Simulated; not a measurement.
# O8P2Cl2GaSn3, PBE: a self-consistent calculation at fixed positions

Program: an electronic-structure code (development build), plane waves with its own PAW datasets. The cell is a crystal's, with a point defect. It was generated, and needn't be a real material.

## Input

Lengths are in Å, energies in eV and positions fractional. Keys for the starting density, mixing and convergence are left out.

```yaml
crystal:
  lattice:
    - [-13.163344, -0.27425, 0.406944]
    - [-0.142671, -0.019334, 4.554202]
    - [0.016629, 4.233445, 2.259412]
  atoms:
    - { symbol: O, position: [0.841726, 0.301265, 0.598499] }
    - { symbol: O, position: [0.160784, 0.905696, 0.398532] }
    - { symbol: O, position: [0.660108, 0.295805, 0.608689] }
    - { symbol: O, position: [0.338871, 0.897758, 0.386087] }
    - { symbol: O, position: [0.750184, 0.952511, 0.050819] }
    - { symbol: O, position: [0.24786, 0.00614, 0.930547] }
    - { symbol: P, position: [0.753403, 0.036209, 0.737507] }
    - { symbol: P, position: [0.251097, 0.76519, 0.276717] }
    - { symbol: Cl, position: [0.003319, 0.496508, 0.000289] }
    - { symbol: Cl, position: [0.502571, 0.498808, 0.998275] }
    - { symbol: O, position: [0.756133, 0.765443, 0.659784] }
    - { symbol: O, position: [0.246716, 0.427858, 0.340657] }
    - { symbol: Ga, position: [0.888879, 0.795709, 0.390762] }
    - { symbol: Sn, position: [0.114561, 0.207365, 0.61107] }
    - { symbol: Sn, position: [0.613751, 0.802058, 0.386652] }
    - { symbol: Sn, position: [0.38341, 0.177772, 0.617434] }
kpoints:
  mp_grid: { grid: [2, 5, 4], shift: [0.0, 0.5, 0.5] }
magnetization:
  spin_polarized: false
scf:
  occupations: { method: fermi_dirac }
  lower_state_search: "off"
hamiltonian:
  pseudopotentials: { kind: paw }
  xc: pbe
basis:
  ecutwfc: 420
```

## Result

- Free energy: -30066.1384 eV per cell, -1879.1337 eV per atom (its zero depends on the PAW datasets)
- Energy extrapolated to zero smearing: -30066.0736 eV per cell
- Valence electrons: 127
- k-points at the start of the run: 20
- Spin: not polarised

Electrons near each atom are the smooth valence density's integral over a sphere (radii in Å: O 0.95, P 1.39, Cl 1.28, Ga 1.40, Sn 1.40). The spheres may overlap, only waves up to 11 Å⁻¹ are summed, and the values aren't ionic charges.

| Atom | Electrons |
|---|---|
| O 1 | 5.76 |
| O 2 | 5.91 |
| O 3 | 5.92 |
| O 4 | 5.92 |
| O 5 | 6.10 |
| O 6 | 5.99 |
| P 7 | 10.81 |
| P 8 | 10.63 |
| Cl 9 | 6.13 |
| Cl 10 | 6.19 |
| O 11 | 6.02 |
| O 12 | 6.09 |
| Ga 13 | 11.64 |
| Sn 14 | 12.17 |
| Sn 15 | 12.12 |
| Sn 16 | 12.16 |

Long-wave Fourier components of the smooth valence density, as its integral over the cell times exp(-iG·r), in electrons:

| h k l | d, Å | Re | Im |
|---|---|---|---|
| 1 0 0 | 13.136 | 0.22 | -0.96 |
| 2 0 0 | 6.568 | -21.1 | -0.47 |
| 3 0 0 | 4.379 | -0.69 | 1.07 |
| 0 0 1 | 4.240 | -34.2 | 0.61 |
| 1 0 -1 | 4.085 | 2.56 | 0.32 |
| 0 1 0 | 4.019 | 17.4 | 2.64 |
| 0 1 1 | 3.997 | 19.4 | 2.06 |
| 1 0 1 | 3.987 | -4.64 | 0.14 |
| 1 1 0 | 3.925 | -18.3 | -3.52 |
| 1 1 1 | 3.862 | 17.6 | 2.83 |
| 1 -1 -1 | 3.787 | -15.7 | 3.59 |
| 1 -1 0 | 3.765 | 15.2 | -3.27 |
| 2 0 -1 | 3.631 | 8.25 | -0.01 |
| 2 1 0 | 3.547 | -18.9 | -1.93 |

This state isn't known to be the ground state.
